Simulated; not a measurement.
# InNDy3Ga2Pt2Mn2, PBE: a self-consistent calculation at fixed positions

Program: an electronic-structure code (development build), plane waves with its own PAW datasets. The cell is a stack of two films. It was generated, and needn't be a real material.

## Input

Lengths are in Å, energies in eV and positions fractional. Keys for the starting density, mixing and convergence are left out.

```yaml
crystal:
  lattice:
    - [5.164643, 0.032505, 0.172141]
    - [0.02859, 4.441722, -0.080435]
    - [0.301616, -0.160232, 9.152277]
  atoms:
    - { symbol: In, position: [0.575834, 0.970732, 0.124451] }
    - { symbol: "N", position: [0.077942, 0.461474, 0.385441] }
    - { symbol: Dy, position: [0.571823, 0.479398, 0.376794] }
    - { symbol: Dy, position: [0.08725, 0.979291, 0.380809] }
    - { symbol: Dy, position: [0.097367, 0.473875, 0.127604] }
    - { symbol: Ga, position: [0.909901, 0.285996, 0.762343] }
    - { symbol: Ga, position: [0.395266, 0.789057, 0.623031] }
    - { symbol: Pt, position: [0.409888, 0.262909, 0.75794] }
    - { symbol: Pt, position: [0.90236, 0.786787, 0.6227] }
    - { symbol: Mn, position: [0.165867, 0.789337, 0.907667] }
    - { symbol: Mn, position: [0.640288, 0.778028, 0.892499] }
kpoints:
  mp_grid: { grid: [4, 4, 2], shift: [0.5, 0.0, 0.0] }
magnetization:
  spin_polarized: false
scf:
  occupations: { method: fermi_dirac }
  lower_state_search: "off"
hamiltonian:
  pseudopotentials: { kind: paw }
  xc: pbe
basis:
  ecutwfc: 420
```

## Result

- Free energy: -78197.8192 eV per cell, -7108.8927 eV per atom (its zero depends on the PAW datasets)
- Energy extrapolated to zero smearing: -78196.6717 eV per cell
- Valence electrons: 170
- k-points at the start of the run: 16
- Spin: not polarised

Electrons near each atom are the smooth valence density's integral over a sphere (radii in Å: In 1.40, N 1.02, Dy 1.40, Ga 1.40, Pt 1.40, Mn 1.40). The spheres may overlap, only waves up to 11 Å⁻¹ are summed, and the values aren't ionic charges.

| Atom | Electrons |
|---|---|
| In 1 | 11.71 |
| N 2 | 4.80 |
| Dy 3 | 17.95 |
| Dy 4 | 18.31 |
| Dy 5 | 18.04 |
| Ga 6 | 12.14 |
| Ga 7 | 12.38 |
| Pt 8 | 17.03 |
| Pt 9 | 17.16 |
| Mn 10 | 14.39 |
| Mn 11 | 14.56 |

Long-wave Fourier components of the smooth valence density, as its integral over the cell times exp(-iG·r), in electrons:

| h k l | d, Å | Re | Im |
|---|---|---|---|
| 0 0 1 | 9.133 | -5.18 | 15.5 |
| 1 0 0 | 5.156 | 5.84 | -9.76 |
| 1 0 1 | 4.623 | -7.84 | -10.3 |
| 0 0 2 | 4.566 | -14.7 | 12.0 |
| 0 1 0 | 4.439 | -2.36 | 22.4 |
| 1 0 -1 | 4.367 | 1.91 | 4.15 |
| 0 1 -1 | 4.051 | 6.53 | -9.35 |
| 0 1 1 | 3.937 | -8.88 | 11.6 |
| 1 0 2 | 3.537 | 3.95 | -5.88 |
| 1 1 0 | 3.389 | -0.51 | 0.89 |
| 1 -1 0 | 3.340 | 3.90 | -2.88 |
| 1 0 -2 | 3.311 | 3.18 | 3.79 |
| 0 1 -2 | 3.242 | 2.20 | 27.5 |
| 1 -1 1 | 3.211 | -22.8 | 20.4 |

This state isn't known to be the ground state.
